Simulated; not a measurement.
# Nd2Sn6, a composed functional: a self-consistent calculation at fixed positions

Program: an electronic-structure code (development build), plane waves with its own PAW datasets. The cell is a slab in vacuum. It was generated, and needn't be a real material.

## Input

Lengths are in Å, energies in eV and positions fractional. Keys for the starting density, mixing and convergence are left out.

```yaml
crystal:
  lattice:
    - [4.899595, 0.0, 0.0]
    - [0.103257, 4.786657, 0.0]
    - [0.0, 0.0, 17.345275]
  atoms:
    - { symbol: Nd, position: [0.989901, 0.016776, 0.216996] }
    - { symbol: Nd, position: [0.975995, 0.030928, 0.492972] }
    - { symbol: Sn, position: [0.49103, 0.543419, 0.210897] }
    - { symbol: Sn, position: [0.477325, 0.528924, 0.490453] }
    - { symbol: Sn, position: [0.989845, 0.490484, 0.062053] }
    - { symbol: Sn, position: [0.983212, 0.536855, 0.357816] }
    - { symbol: Sn, position: [0.50447, 0.970837, 0.073736] }
    - { symbol: Sn, position: [0.482664, 0.024989, 0.351396] }
kpoints:
  mp_grid: { grid: [4, 4, 1], shift: [0.5, 0.5, 0.0] }
magnetization:
  spin_polarized: false
scf:
  occupations: { method: fermi_dirac, width: 0.0489 }
  lower_state_search: "off"
hamiltonian:
  pseudopotentials: { kind: paw }
  xc: { exchange: { pbe: 0.38, rpbe: 0.62 }, correlation: pbesol }
basis:
  ecutwfc: 420
```

## Result

- Free energy: -50930.3071 eV per cell, -6366.2884 eV per atom (its zero depends on the PAW datasets)
- Energy extrapolated to zero smearing: -50930.1282 eV per cell
- Valence electrons: 112
- k-points at the start of the run: 8
- Spin: not polarised

Electrons near each atom are the smooth valence density's integral over a sphere (radii in Å: Nd 1.40, Sn 1.40). The spheres may overlap, only waves up to 11 Å⁻¹ are summed, and the values aren't ionic charges.

| Atom | Electrons |
|---|---|
| Nd 1 | 11.51 |
| Nd 2 | 11.49 |
| Sn 3 | 12.18 |
| Sn 4 | 12.19 |
| Sn 5 | 12.05 |
| Sn 6 | 12.18 |
| Sn 7 | 12.10 |
| Sn 8 | 12.17 |

Long-wave Fourier components of the smooth valence density, as the integral over the cell of the density times exp(-iG·r), in electrons:

| h k l | d, Å | Re | Im |
|---|---|---|---|
| 0 0 1 | 17.345 | -12.9 | -61.1 |
| 0 0 2 | 8.673 | 12.9 | -2.78 |
| 0 0 3 | 5.782 | -8.59 | -17.6 |
| 1 0 0 | 4.899 | -2.19 | 0.91 |
| 0 1 0 | 4.787 | -1.87 | 4.17 |
| 1 0 1 | 4.714 | 0.87 | 2.98 |
| 1 0 -1 | 4.714 | 0.17 | -1.05 |
| 0 1 1 | 4.614 | 3.52 | 0.70 |
| 0 1 -1 | 4.614 | -2.56 | 1.33 |
| 0 0 4 | 4.336 | 10.7 | -10.8 |
| 1 0 2 | 4.265 | 2.13 | 2.84 |
| 1 0 -2 | 4.265 | 0.74 | -1.59 |
| 0 1 2 | 4.191 | -1.62 | -0.93 |
| 0 1 -2 | 4.191 | -3.99 | -0.68 |

This state isn't known to be the ground state. Spin polarisation was switched off, and a magnetic state may lie much lower.
